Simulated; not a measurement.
# TaCuN2, HSE06: a self-consistent calculation at fixed positions

Program: an electronic-structure code (development build), plane waves with its own PAW datasets. The cell is strained, with displaced atoms. It was generated, and needn't be a real material.

## Input

Lengths are in Å, energies in eV and positions fractional. Keys for the starting density, mixing and convergence are left out.

```yaml
crystal:
  lattice:
    - [3.277277, -0.083284, -0.054168]
    - [-1.710765, 2.716504, -0.008934]
    - [-0.052317, -1.860325, 6.081116]
  atoms:
    - { symbol: Ta, position: [0.475892, 0.987296, 0.481804], spin: 0.0 }
    - { symbol: Cu, position: [0.0096, 0.988303, 0.991351], spin: 1.0 }
    - { symbol: "N", position: [0.154927, 0.271351, 0.383317], spin: 0.0 }
    - { symbol: "N", position: [0.906062, 0.780884, 0.62942], spin: 0.0 }
kpoints:
  mp_grid: { grid: [4, 4, 2], shift: [0, 0, 0] }
magnetization:
  spin_polarized: true
scf:
  occupations: { method: fermi_dirac, width: 0.082 }
hamiltonian:
  pseudopotentials: { kind: paw }
  xc: hse06
basis:
  ecutwfc: 420
```

## Result

The hybrid ran on the mesh above. Its free energy and density were then corrected to a 7×7×3 mesh, by adding the change that a PBE run showed between the two meshes.

- Free energy: -17323.8620 eV per cell, -4330.9655 eV per atom (its zero depends on the PAW datasets)
- Valence electrons: 42
- k-points at the start of the run: 20
- Spin: collinear, with every site's spin moment under 0.01 μB

Electrons near each atom are the smooth valence density's integral over a sphere (radii in Å: Ta 1.40, Cu 1.40, N 1.02). The spheres may overlap, only waves up to 11 Å⁻¹ are summed, and the values aren't ionic charges.

| Atom | Electrons |
|---|---|
| Ta 1 | 12.34 |
| Cu 2 | 18.13 |
| N 3 | 5.37 |
| N 4 | 5.14 |

Long-wave Fourier components of the smooth valence density, as its integral over the cell times exp(-iG·r), in electrons:

| h k l | d, Å | Re | Im |
|---|---|---|---|
| 0 0 1 | 6.053 | 0.39 | 0.08 |
| 0 0 2 | 3.026 | 21.1 | 3.09 |
| 1 -1 0 | 2.831 | 13.0 | -2.47 |
| 1 -1 1 | 2.715 | 19.3 | -0.07 |
| 1 0 0 | 2.680 | 12.7 | -2.60 |
| 0 1 -1 | 2.654 | 12.5 | -0.08 |
| 1 0 -1 | 2.643 | 19.0 | -1.31 |
| 0 1 0 | 2.544 | 18.7 | 1.33 |
| 1 -1 -1 | 2.436 | 12.1 | -2.69 |
| 0 1 -2 | 2.330 | 12.0 | -0.65 |
| 1 0 1 | 2.295 | 11.9 | 2.32 |
| 1 -1 2 | 2.230 | 4.88 | -1.22 |
| 1 0 -2 | 2.227 | 4.51 | -1.38 |
| 0 1 1 | 2.124 | 4.81 | 1.48 |

This state isn't known to be the ground state.
